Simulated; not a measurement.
# F2S2Ho2Na4Ag2Sb2, PBE: a self-consistent calculation at fixed positions

Program: an electronic-structure code (development build), plane waves with its own PAW datasets. The cell is a stack of two films. It was generated, and needn't be a real material.

## Input

Lengths are in Å, energies in eV and positions fractional. Keys for the starting density, mixing and convergence are left out.

```yaml
crystal:
  lattice:
    - [5.803404, 0.043268, 0.035216]
    - [0.44872, -6.448048, 0.047578]
    - [0.054922, -0.061831, 9.074954]
  atoms:
    - { symbol: F, position: [0.264745, 0.41701, 0.060251] }
    - { symbol: F, position: [0.742687, 0.402019, 0.058335] }
    - { symbol: S, position: [0.530038, 0.045644, 0.216805] }
    - { symbol: S, position: [0.003454, 0.783432, 0.206934] }
    - { symbol: Ho, position: [0.498553, 0.643541, 0.21234] }
    - { symbol: Ho, position: [0.001126, 0.194923, 0.217853] }
    - { symbol: Na, position: [0.038819, 0.580583, 0.577091] }
    - { symbol: Na, position: [0.06873, 0.222074, 0.921569] }
    - { symbol: Na, position: [0.738928, 0.844625, 0.903592] }
    - { symbol: Na, position: [0.37518, 0.878897, 0.582158] }
    - { symbol: Ag, position: [0.569335, 0.401171, 0.762717] }
    - { symbol: Ag, position: [0.543943, 0.37515, 0.418132] }
    - { symbol: Sb, position: [0.848729, 0.081328, 0.596726] }
    - { symbol: Sb, position: [0.273172, 0.655809, 0.909203] }
kpoints:
  mp_grid: { grid: [3, 3, 2], shift: [0.0, 0.5, 0.0] }
magnetization:
  spin_polarized: false
scf:
  occupations: { method: fermi_dirac }
  lower_state_search: "off"
hamiltonian:
  pseudopotentials: { kind: paw }
  xc: pbe
basis:
  ecutwfc: 420
```

## Result

- Free energy: -60157.2826 eV per cell, -4296.9488 eV per atom (its zero depends on the PAW datasets)
- Energy extrapolated to zero smearing: -60156.5150 eV per cell
- Valence electrons: 172
- k-points at the start of the run: 10
- Spin: not polarised

Electrons near each atom are the smooth valence density's integral over a sphere (radii in Å: F 0.96, S 1.32, Ho 1.40, Na 1.40, Ag 1.40, Sb 1.40). The spheres may overlap, only waves up to 11 Å⁻¹ are summed, and the values aren't ionic charges.

| Atom | Electrons |
|---|---|
| F 1 | 6.74 |
| F 2 | 6.67 |
| S 3 | 5.26 |
| S 4 | 5.25 |
| Ho 5 | 19.00 |
| Ho 6 | 18.87 |
| Na 7 | 8.20 |
| Na 8 | 8.34 |
| Na 9 | 8.26 |
| Na 10 | 8.24 |
| Ag 11 | 17.99 |
| Ag 12 | 18.05 |
| Sb 13 | 13.06 |
| Sb 14 | 13.19 |

Long-wave Fourier components of the smooth valence density, as its integral over the cell times exp(-iG·r), in electrons:

| h k l | d, Å | Re | Im |
|---|---|---|---|
| 0 0 1 | 9.074 | 9.44 | -12.4 |
| 0 1 0 | 6.451 | -27.7 | -15.9 |
| 1 0 0 | 5.792 | -18.0 | 7.28 |
| 0 1 1 | 5.292 | -14.9 | 8.70 |
| 0 1 -1 | 5.223 | -5.14 | 6.87 |
| 1 0 1 | 4.907 | 5.09 | -11.0 |
| 1 0 -1 | 4.858 | 10.5 | -11.3 |
| 0 0 2 | 4.537 | -12.3 | -10.7 |
| 1 1 0 | 4.449 | 50.0 | -7.46 |
| 1 -1 0 | 4.183 | 15.9 | 24.0 |
| 1 1 1 | 4.023 | -30.8 | -12.0 |
| 1 1 -1 | 3.966 | 14.9 | -10.4 |
| 1 -1 -1 | 3.800 | -4.14 | 35.5 |
| 1 -1 1 | 3.797 | 24.7 | 9.24 |

This state isn't known to be the ground state.
